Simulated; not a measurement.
# Cs4Pt2Cl8, a composed functional: a self-consistent calculation at fixed positions

Program: an electronic-structure code (development build), plane waves with its own PAW datasets. The cell matches entry 9009288 of the Crystallography Open Database, at 1.022 times its volume per atom.

## Input

Lengths are in Å, energies in eV and positions fractional. Keys for the starting density, mixing and convergence are left out.

```yaml
crystal:
  lattice:
    - [5.24056185, 5.10405741, 0.0]
    - [5.24056185, -5.10405741, 0.0]
    - [0.0, 0.0, -10.0336309]
  atoms:
    - { symbol: Cs, position: [0.4818, 0.966, 0.75] }
    - { symbol: Cs, position: [0.5182, 0.034, 0.25] }
    - { symbol: Cs, position: [0.966, 0.4818, 0.25] }
    - { symbol: Cs, position: [0.034, 0.5182, 0.75] }
    - { symbol: Pt, position: [0.0, 0.0, 0.0] }
    - { symbol: Pt, position: [0.0, 0.0, 0.5] }
    - { symbol: Cl, position: [0.2205, 0.2205, 0.0] }
    - { symbol: Cl, position: [0.7795, 0.7795, 0.5] }
    - { symbol: Cl, position: [0.7795, 0.7795, 0.0] }
    - { symbol: Cl, position: [0.2205, 0.2205, 0.5] }
    - { symbol: Cl, position: [0.226, 0.774, 0.0272] }
    - { symbol: Cl, position: [0.774, 0.226, 0.5272] }
    - { symbol: Cl, position: [0.774, 0.226, 0.9728] }
    - { symbol: Cl, position: [0.226, 0.774, 0.4728] }
kpoints:
  mp_grid: { grid: [3, 3, 2], shift: [0.5, 0.5, 0.5] }
magnetization:
  spin_polarized: false
scf:
  occupations: { method: fermi_dirac }
  lower_state_search: "off"
hamiltonian:
  pseudopotentials: { kind: paw }
  xc: { exchange: { rpw86: 0.89, b88: 0.11 }, correlation: pbe }
basis:
  ecutwfc: 420
```

## Result

- Free energy: -56852.2352 eV per cell, -4060.8739 eV per atom (its zero depends on the PAW datasets)
- Energy extrapolated to zero smearing: -56852.2352 eV per cell
- Valence electrons: 128
- k-points at the start of the run: 4
- Spin: not polarised

Electrons near each atom are the smooth valence density's integral over a sphere (radii in Å: Cs 1.40, Pt 1.40, Cl 1.28). The spheres may overlap, only waves up to 11 Å⁻¹ are summed, and the values aren't ionic charges.

| Atom | Electrons |
|---|---|
| Cs 1 | 6.66 |
| Cs 2 | 6.66 |
| Cs 3 | 6.66 |
| Cs 4 | 6.66 |
| Pt 5 | 17.05 |
| Pt 6 | 17.05 |
| Cl 7 | 6.26 |
| Cl 8 | 6.26 |
| Cl 9 | 6.26 |
| Cl 10 | 6.26 |
| Cl 11 | 6.25 |
| Cl 12 | 6.25 |
| Cl 13 | 6.25 |
| Cl 14 | 6.25 |

Long-wave Fourier components of the smooth valence density, as the integral over the cell of the density times exp(-iG·r), in electrons:

| h k l | d, Å | Re | Im |
|---|---|---|---|
| 0 1 0 | 7.313 | 41.0 | 0.00 |
| 1 0 0 | 7.313 | 41.0 | 0.00 |
| 0 1 1 | 5.910 | -0.18 | 0.00 |
| 0 1 -1 | 5.910 | 0.18 | 0.00 |
| 1 0 1 | 5.910 | 0.18 | 0.00 |
| 1 0 -1 | 5.910 | -0.18 | 0.00 |
| 1 1 0 | 5.241 | 8.74 | 0.00 |
| 1 -1 0 | 5.104 | 7.17 | 0.00 |
| 0 0 2 | 5.017 | 49.6 | 0.00 |
| 1 -1 1 | 4.549 | -3.16 | 0.00 |
| 1 -1 -1 | 4.549 | 3.16 | 0.00 |
| 0 1 2 | 4.137 | 33.4 | 0.00 |
| 0 1 -2 | 4.137 | 33.4 | 0.00 |
| 1 0 2 | 4.137 | 33.4 | 0.00 |

This state isn't known to be the ground state.
